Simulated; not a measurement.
# FeO4H4, PBE: a self-consistent calculation at fixed positions

Program: an electronic-structure code (development build), plane waves with its own PAW datasets. The system is an isolated atom, molecule or cluster in a periodic box.

## Input

Lengths are in Å, energies in eV and positions fractional. Keys for the starting density, mixing and convergence are left out.

```yaml
crystal:
  lattice:
    - [14.40975, 0.0, 0.0]
    - [0.0, 15.113394, 0.0]
    - [0.0, 0.0, 14.830521]
  atoms:
    - { symbol: Fe, position: [0.446826975, 0.506065024, 0.491542658], spin: 4 }
    - { symbol: O, position: [0.580656149, 0.488505416, 0.484110777] }
    - { symbol: H, position: [0.619640281, 0.51880274, 0.52695862] }
    - { symbol: O, position: [0.380359719, 0.397395842, 0.497886116] }
    - { symbol: H, position: [0.402111733, 0.362651059, 0.544318753] }
    - { symbol: O, position: [0.40745439, 0.580504914, 0.379737714] }
    - { symbol: H, position: [0.436183238, 0.637348941, 0.369568176] }
    - { symbol: O, position: [0.417530748, 0.583470551, 0.595605341] }
    - { symbol: H, position: [0.473484288, 0.597849649, 0.630431824] }
kpoints:
  mp_grid: { grid: [1, 1, 1], shift: [0.0, 0.0, 0.0] }
magnetization:
  spin_polarized: true
scf:
  occupations: { method: fermi_dirac }
hamiltonian:
  pseudopotentials: { kind: paw }
  xc: pbe
basis:
  ecutwfc: 420
```

## Result

- Free energy: -6809.5846 eV per cell, -756.6205 eV per atom (its zero depends on the PAW datasets)
- Energy extrapolated to zero smearing: -6809.5074 eV per cell
- Valence electrons: 44
- k-points at the start of the run: 1
- Spin: collinear
- Total spin moment of the cell: about 4.0 μB

Electrons near each atom are the smooth valence density's integral over a sphere (radii in Å: Fe 1.40, O 0.95, H 0.66). The spheres may overlap, only waves up to 11 Å⁻¹ are summed, and the values aren't ionic charges. The spin moments are the program's own, from other spheres that don't overlap.

| Atom | Electrons | Spin moment, μB |
|---|---|---|
| Fe 1 | 15.52 | 3.21 |
| O 2 | 5.72 | 0.04 |
| H 3 | 1.05 | 0.01 |
| O 4 | 5.79 | 0.05 |
| H 5 | 1.18 | 0.00 |
| O 6 | 5.68 | 0.02 |
| H 7 | 1.05 | 0.00 |
| O 8 | 5.69 | 0.03 |
| H 9 | 1.01 | 0.00 |

Long-wave Fourier components of the smooth valence density, as its integral over the cell times exp(-iG·r), in electrons:

| h k l | d, Å | Re | Im |
|---|---|---|---|
| 0 1 0 | 15.113 | -39.7 | 3.05 |
| 0 0 1 | 14.831 | -39.9 | -1.98 |
| 1 0 0 | 14.410 | -37.7 | -13.1 |
| 0 1 1 | 10.585 | 36.7 | 0.48 |
| 0 1 -1 | 10.585 | 35.8 | -3.21 |
| 1 1 0 | 10.429 | 35.2 | 7.82 |
| 1 -1 0 | 10.429 | 33.2 | 14.1 |
| 1 0 1 | 10.335 | 33.5 | 12.9 |
| 1 0 -1 | 10.335 | 34.9 | 9.73 |
| 1 1 1 | 8.531 | -31.2 | -9.67 |
| 1 1 -1 | 8.531 | -31.7 | -5.81 |
| 1 -1 1 | 8.531 | -30.2 | -12.2 |
| 1 -1 -1 | 8.531 | -32.0 | -10.1 |
| 0 2 0 | 7.557 | 29.0 | -5.60 |

This state isn't known to be the ground state.
